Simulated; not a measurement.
# Pt4V4, PBE: a self-consistent calculation at fixed positions

Program: an electronic-structure code (development build), plane waves with its own PAW datasets. The cell is strained, with displaced atoms. It was generated, and needn't be a real material.

## Input

Lengths are in Å, energies in eV and positions fractional. Keys for the starting density, mixing and convergence are left out.

```yaml
crystal:
  lattice:
    - [7.719499, 0.246596, 0.03752]
    - [0.123298, 3.793286, 0.043927]
    - [0.019104, 0.044734, 3.865588]
  atoms:
    - { symbol: Pt, position: [0.979544, 0.002564, 0.993641] }
    - { symbol: Pt, position: [0.51925, 0.973889, 0.026593] }
    - { symbol: Pt, position: [0.252886, 0.512446, 0.992669] }
    - { symbol: Pt, position: [0.75189, 0.504821, 0.005759] }
    - { symbol: V, position: [0.010523, 0.520423, 0.499111] }
    - { symbol: V, position: [0.519577, 0.501959, 0.51061] }
    - { symbol: V, position: [0.266831, 0.977837, 0.478198] }
    - { symbol: V, position: [0.764824, 0.979178, 0.434237] }
kpoints:
  mp_grid: { grid: [3, 5, 5], shift: [0.0, 0.5, 0.0] }
magnetization:
  spin_polarized: false
scf:
  occupations: { method: fermi_dirac }
  lower_state_search: "off"
hamiltonian:
  pseudopotentials: { kind: paw }
  xc: pbe
basis:
  ecutwfc: 420
```

## Result

- Free energy: -61744.5544 eV per cell, -7718.0693 eV per atom (its zero depends on the PAW datasets)
- Energy extrapolated to zero smearing: -61744.4305 eV per cell
- Valence electrons: 124
- k-points at the start of the run: 38
- Spin: not polarised

Electrons near each atom are the smooth valence density's integral over a sphere (radii in Å: Pt 1.40, V 1.40). The spheres may overlap, only waves up to 11 Å⁻¹ are summed, and the values aren't ionic charges.

| Atom | Electrons |
|---|---|
| Pt 1 | 17.35 |
| Pt 2 | 17.36 |
| Pt 3 | 17.16 |
| Pt 4 | 17.51 |
| V 5 | 12.40 |
| V 6 | 12.44 |
| V 7 | 12.32 |
| V 8 | 12.79 |

Long-wave Fourier components of the smooth valence density, as its integral over the cell times exp(-iG·r), in electrons:

| h k l | d, Å | Re | Im |
|---|---|---|---|
| 1 0 0 | 7.707 | -0.20 | 4.81 |
| 0 0 1 | 3.865 | 14.0 | -6.24 |
| 2 0 0 | 3.854 | -0.80 | 1.18 |
| 0 1 0 | 3.787 | -0.23 | 7.33 |
| 1 1 0 | 3.488 | 0.66 | 1.38 |
| 1 0 1 | 3.467 | 3.75 | 4.77 |
| 1 0 -1 | 3.443 | -3.37 | 1.52 |
| 1 -1 0 | 3.315 | -0.36 | 3.55 |
| 2 1 0 | 2.792 | 9.04 | 5.02 |
| 2 0 1 | 2.741 | -1.03 | 4.01 |
| 0 1 1 | 2.736 | 1.38 | -6.64 |
| 2 0 -1 | 2.717 | -1.86 | -2.53 |
| 0 1 -1 | 2.675 | -0.24 | 5.23 |
| 1 1 1 | 2.622 | 1.73 | 3.32 |

This state isn't known to be the ground state.
